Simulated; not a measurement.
# SnF3Cs, a composed functional: a self-consistent calculation at fixed positions

Program: an electronic-structure code (development build), plane waves with its own PAW datasets. The cell is a known structure type with other elements put in, at an estimated volume. It was generated, and needn't be a real material.

## Input

Lengths are in Å, energies in eV and positions fractional. Keys for the starting density, mixing and convergence are left out.

```yaml
crystal:
  lattice:
    - [4.750404, 0.0, 0.0]
    - [0.0, 4.750404, 0.0]
    - [0.0, 0.0, 4.750404]
  atoms:
    - { symbol: Sn, position: [0.0, 0.0, 0.0] }
    - { symbol: F, position: [0.5, 0.0, 0.0] }
    - { symbol: F, position: [0.0, 0.5, 0.0] }
    - { symbol: F, position: [0.0, 0.0, 0.5] }
    - { symbol: Cs, position: [0.5, 0.5, 0.5] }
kpoints:
  mp_grid: { grid: [4, 4, 4], shift: [0.0, 0.0, 0.0] }
magnetization:
  spin_polarized: false
scf:
  occupations: { method: cold, width: 0.221 }
  lower_state_search: "off"
hamiltonian:
  pseudopotentials: { kind: paw }
  xc: { exchange: r2scan, correlation: pbesol }
basis:
  ecutwfc: 500
```

## Result

- Free energy: -14181.6883 eV per cell, -2836.3377 eV per atom (its zero depends on the PAW datasets)
- Energy extrapolated to zero smearing: -14181.6883 eV per cell
- Valence electrons: 44
- k-points at the start of the run: 10
- Spin: not polarised

Electrons near each atom are the smooth valence density's integral over a sphere (radii in Å: Sn 1.40, F 0.96, Cs 1.40). The spheres may overlap, only waves up to 11 Å⁻¹ are summed, and the values aren't ionic charges.

| Atom | Electrons |
|---|---|
| Sn 1 | 11.93 |
| F 2 | 6.72 |
| F 3 | 6.72 |
| F 4 | 6.72 |
| Cs 5 | 6.68 |

Long-wave Fourier components of the smooth valence density, as the integral over the cell of the density times exp(-iG·r), in electrons:

| h k l | d, Å | Re | Im |
|---|---|---|---|
| 0 0 1 | 4.750 | 11.7 | 0.00 |
| 0 1 0 | 4.750 | 11.7 | 0.00 |
| 1 0 0 | 4.750 | 11.7 | 0.00 |
| 0 1 1 | 3.359 | 6.61 | 0.00 |
| 0 1 -1 | 3.359 | 6.61 | 0.00 |
| 1 0 1 | 3.359 | 6.61 | 0.00 |
| 1 0 -1 | 3.359 | 6.61 | 0.00 |
| 1 1 0 | 3.359 | 6.61 | 0.00 |
| 1 -1 0 | 3.359 | 6.61 | 0.00 |
| 1 1 1 | 2.743 | -10.7 | 0.00 |
| 1 1 -1 | 2.743 | -10.7 | 0.00 |
| 1 -1 1 | 2.743 | -10.7 | 0.00 |
| 1 -1 -1 | 2.743 | -10.7 | 0.00 |
| 0 0 2 | 2.375 | 22.3 | 0.00 |

This state isn't known to be the ground state.
